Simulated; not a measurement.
# CsIO3, BLYP with spin-orbit coupling: a self-consistent calculation at fixed positions

Program: an electronic-structure code (development build), plane waves with its own PAW datasets. The cell matches entry 4002889 of the Crystallography Open Database, at 0.989 times its volume per atom.

## Input

Lengths are in Å, energies in eV and positions fractional. Keys for the starting density, mixing and convergence are left out.

```yaml
crystal:
  lattice:
    - [3.290804, 1.899948, 2.686082]
    - [-3.290804, 1.899948, 2.686082]
    - [0.0, -3.799896, 2.686082]
  atoms:
    - { symbol: Cs, position: [0.3119, 0.3119, 0.3119] }
    - { symbol: I, position: [0.8033, 0.8033, 0.8033] }
    - { symbol: O, position: [0.8117, 0.3986, 0.8117] }
    - { symbol: O, position: [0.8117, 0.8117, 0.3986] }
    - { symbol: O, position: [0.3986, 0.8117, 0.8117] }
kpoints:
  mp_grid: { grid: [4, 4, 4], shift: [0.5, 0.5, 0.5] }
magnetization:
  noncollinear: true
  spin_orbit: true
scf:
  occupations: { method: fermi_dirac, width: 0.0205 }
hamiltonian:
  pseudopotentials: { kind: paw_fr }
  xc: blyp
basis:
  ecutwfc: 420
```

## Result

- Free energy: -14932.1663 eV per cell, -2986.4333 eV per atom (its zero depends on the PAW datasets)
- Energy extrapolated to zero smearing: -14932.1663 eV per cell
- Valence electrons: 44
- k-points at the start of the run: 10
- Spin: spinor wavefunctions, with every site's spin moment under 0.01 μB

Electrons near each atom are the smooth valence density's integral over a sphere (radii in Å: Cs 1.40, I 1.40, O 0.95). The spheres may overlap, only waves up to 11 Å⁻¹ are summed, and the values aren't ionic charges.

| Atom | Electrons |
|---|---|
| Cs 1 | 6.71 |
| I 2 | 15.57 |
| O 3 | 5.65 |
| O 4 | 5.65 |
| O 5 | 5.65 |

Long-wave Fourier components of the smooth valence density, as the integral over the cell of the density times exp(-iG·r), in electrons:

| h k l | d, Å | Re | Im |
|---|---|---|---|
| 0 0 1 | 4.653 | 1.89 | 13.9 |
| 0 1 0 | 4.653 | 1.89 | 13.9 |
| 1 0 0 | 4.653 | 1.89 | 13.9 |
| 0 1 -1 | 3.291 | 10.7 | 0.00 |
| 1 0 -1 | 3.291 | 10.7 | 0.00 |
| 1 -1 0 | 3.291 | 10.7 | 0.00 |
| 0 1 1 | 3.290 | -11.8 | 3.13 |
| 1 0 1 | 3.290 | -11.8 | 3.13 |
| 1 1 0 | 3.290 | -11.8 | 3.13 |
| 1 -1 1 | 2.687 | -3.92 | -2.66 |
| 1 -1 -1 | 2.687 | -3.92 | 2.66 |
| 1 1 -1 | 2.687 | -3.92 | -2.66 |
| 1 1 1 | 2.686 | 6.88 | -5.61 |
| 0 0 2 | 2.327 | -11.1 | 14.5 |

This state isn't known to be the ground state.
